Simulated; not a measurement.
# La2Se4VO2, PBE: a self-consistent calculation at fixed positions

Program: an electronic-structure code (development build), plane waves with its own PAW datasets. The cell is a crystal's, with a point defect. It was generated, and needn't be a real material.

## Input

Lengths are in Å, energies in eV and positions fractional. Keys for the starting density, mixing and convergence are left out.

```yaml
crystal:
  lattice:
    - [0.112868, 3.909043, -0.005747]
    - [5.838207, -1.784423, 0.022217]
    - [0.000549, 0.013297, -8.44834]
  atoms:
    - { symbol: La, position: [0.233436, 0.464585, 0.8004], spin: 0.0 }
    - { symbol: La, position: [0.749837, 0.526809, 0.18805], spin: 0.0 }
    - { symbol: Se, position: [0.947843, 0.915413, 0.803363], spin: 0.0 }
    - { symbol: Se, position: [0.044378, 0.093863, 0.209428], spin: 0.0 }
    - { symbol: Se, position: [0.631857, 0.277795, 0.535282], spin: 0.0 }
    - { symbol: Se, position: [0.358363, 0.711295, 0.459144], spin: 0.0 }
    - { symbol: V, position: [0.052148, 0.98469, 0.502522], spin: 2.0 }
    - { symbol: O, position: [0.651943, 0.313174, 0.940121], spin: 0.0 }
    - { symbol: O, position: [0.326027, 0.656151, 0.055082], spin: 0.0 }
kpoints:
  mp_grid: { grid: [5, 3, 2], shift: [0.0, 0.0, 0.5] }
magnetization:
  spin_polarized: true
scf:
  occupations: { method: fermi_dirac }
hamiltonian:
  pseudopotentials: { kind: paw }
  xc: pbe
total_charge: -1
basis:
  ecutwfc: 420
```

## Result

- Free energy: -38423.8097 eV per cell, -4269.3122 eV per atom (its zero depends on the PAW datasets)
- Energy extrapolated to zero smearing: -38423.7400 eV per cell
- Valence electrons: 112
- k-points at the start of the run: 15
- Spin: collinear
- Total spin moment of the cell: about 0.5 μB

Electrons near each atom are the smooth valence density's integral over a sphere (radii in Å: La 1.40, Se 1.40, V 1.40, O 0.95). The spheres may overlap, only waves up to 11 Å⁻¹ are summed, and the values aren't ionic charges. The spin moments are the program's own, from other spheres that don't overlap.

| Atom | Electrons | Spin moment, μB |
|---|---|---|
| La 1 | 8.27 | 0.00 |
| La 2 | 8.30 | 0.00 |
| Se 3 | 14.95 | -0.13 |
| Se 4 | 14.97 | -0.12 |
| Se 5 | 15.12 | -0.05 |
| Se 6 | 15.20 | -0.04 |
| V 7 | 12.16 | 0.89 |
| O 8 | 5.58 | -0.05 |
| O 9 | 5.62 | -0.03 |

Long-wave Fourier components of the smooth valence density, as its integral over the cell times exp(-iG·r), in electrons:

| h k l | d, Å | Re | Im |
|---|---|---|---|
| 0 0 1 | 8.448 | -15.1 | -0.28 |
| 0 1 0 | 5.887 | 8.42 | -0.81 |
| 0 1 -1 | 4.838 | -6.47 | -1.57 |
| 0 1 1 | 4.823 | -9.60 | -0.03 |
| 0 0 2 | 4.224 | 9.97 | 1.75 |
| 1 0 0 | 3.771 | 11.6 | -3.36 |
| 1 -1 0 | 3.643 | 13.6 | -2.41 |
| 1 0 1 | 3.446 | 3.65 | 3.78 |
| 1 0 -1 | 3.441 | 12.9 | 3.69 |
| 0 1 -2 | 3.438 | 2.48 | -0.22 |
| 0 1 2 | 3.427 | -18.6 | 3.27 |
| 1 -1 1 | 3.351 | 12.2 | 3.76 |
| 1 -1 -1 | 3.341 | 3.67 | 3.68 |
| 0 2 0 | 2.944 | 0.12 | -0.85 |

This state isn't known to be the ground state.
